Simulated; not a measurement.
# Cu2GaZnSe4, PBE: a self-consistent calculation at fixed positions

Program: an electronic-structure code (development build), plane waves with its own PAW datasets. The cell is a known structure type with other elements put in, at an estimated volume. It was generated, and needn't be a real material.

## Input

Lengths are in Å, energies in eV and positions fractional. Keys for the starting density, mixing and convergence are left out.

```yaml
crystal:
  lattice:
    - [0.0, 5.548112, 0.0]
    - [5.548112, 0.0, 0.0]
    - [2.774056, 2.774056, -5.461495]
  atoms:
    - { symbol: Cu, position: [0.25, 0.75, 0.5] }
    - { symbol: Cu, position: [0.75, 0.25, 0.5] }
    - { symbol: Ga, position: [0.5, 0.5, 0.0] }
    - { symbol: Zn, position: [0.0, 0.0, 0.0] }
    - { symbol: Se, position: [0.3794, 0.3794, 0.7526] }
    - { symbol: Se, position: [0.6206, 0.132, 0.2474] }
    - { symbol: Se, position: [0.868, 0.868, 0.7526] }
    - { symbol: Se, position: [0.132, 0.6206, 0.2474] }
kpoints:
  mp_grid: { grid: [4, 4, 4], shift: [0.0, 0.0, 0.5] }
magnetization:
  spin_polarized: false
scf:
  occupations: { method: cold, width: 0.0354 }
  lower_state_search: "off"
hamiltonian:
  pseudopotentials: { kind: paw }
  xc: pbe
total_charge: -1
basis:
  ecutwfc: 420
```

## Result

- Free energy: -42223.1422 eV per cell, -5277.8928 eV per atom (its zero depends on the PAW datasets)
- Energy extrapolated to zero smearing: -42223.1422 eV per cell
- Valence electrons: 128
- k-points at the start of the run: 11
- Spin: not polarised

Electrons near each atom are the smooth valence density's integral over a sphere (radii in Å: Cu 1.40, Ga 1.40, Zn 1.40, Se 1.40). The spheres may overlap, only waves up to 11 Å⁻¹ are summed, and the values aren't ionic charges.

| Atom | Electrons |
|---|---|
| Cu 1 | 18.74 |
| Cu 2 | 18.74 |
| Ga 3 | 12.42 |
| Zn 4 | 11.47 |
| Se 5 | 15.28 |
| Se 6 | 15.28 |
| Se 7 | 15.28 |
| Se 8 | 15.28 |

Long-wave Fourier components of the smooth valence density, as its integral over the cell times exp(-iG·r), in electrons:

| h k l | d, Å | Re | Im |
|---|---|---|---|
| 0 0 1 | 5.462 | -12.0 | 0.00 |
| 0 1 0 | 4.947 | -2.17 | 0.00 |
| 0 1 1 | 4.947 | -2.17 | 0.00 |
| 1 0 0 | 4.947 | -2.17 | 0.00 |
| 1 0 1 | 4.947 | -2.17 | 0.00 |
| 1 1 1 | 3.923 | -12.5 | 0.00 |
| 1 -1 0 | 3.923 | -12.5 | 0.00 |
| 1 1 0 | 3.186 | 48.0 | 45.2 |
| 1 1 2 | 3.186 | 48.0 | -45.2 |
| 1 -1 1 | 3.186 | 48.0 | 45.2 |
| 1 -1 -1 | 3.186 | 48.0 | -45.2 |
| 0 1 2 | 3.044 | 0.50 | 0.00 |
| 0 1 -1 | 3.044 | 0.50 | 0.00 |
| 1 0 2 | 3.044 | 0.50 | 0.00 |

This state isn't known to be the ground state.
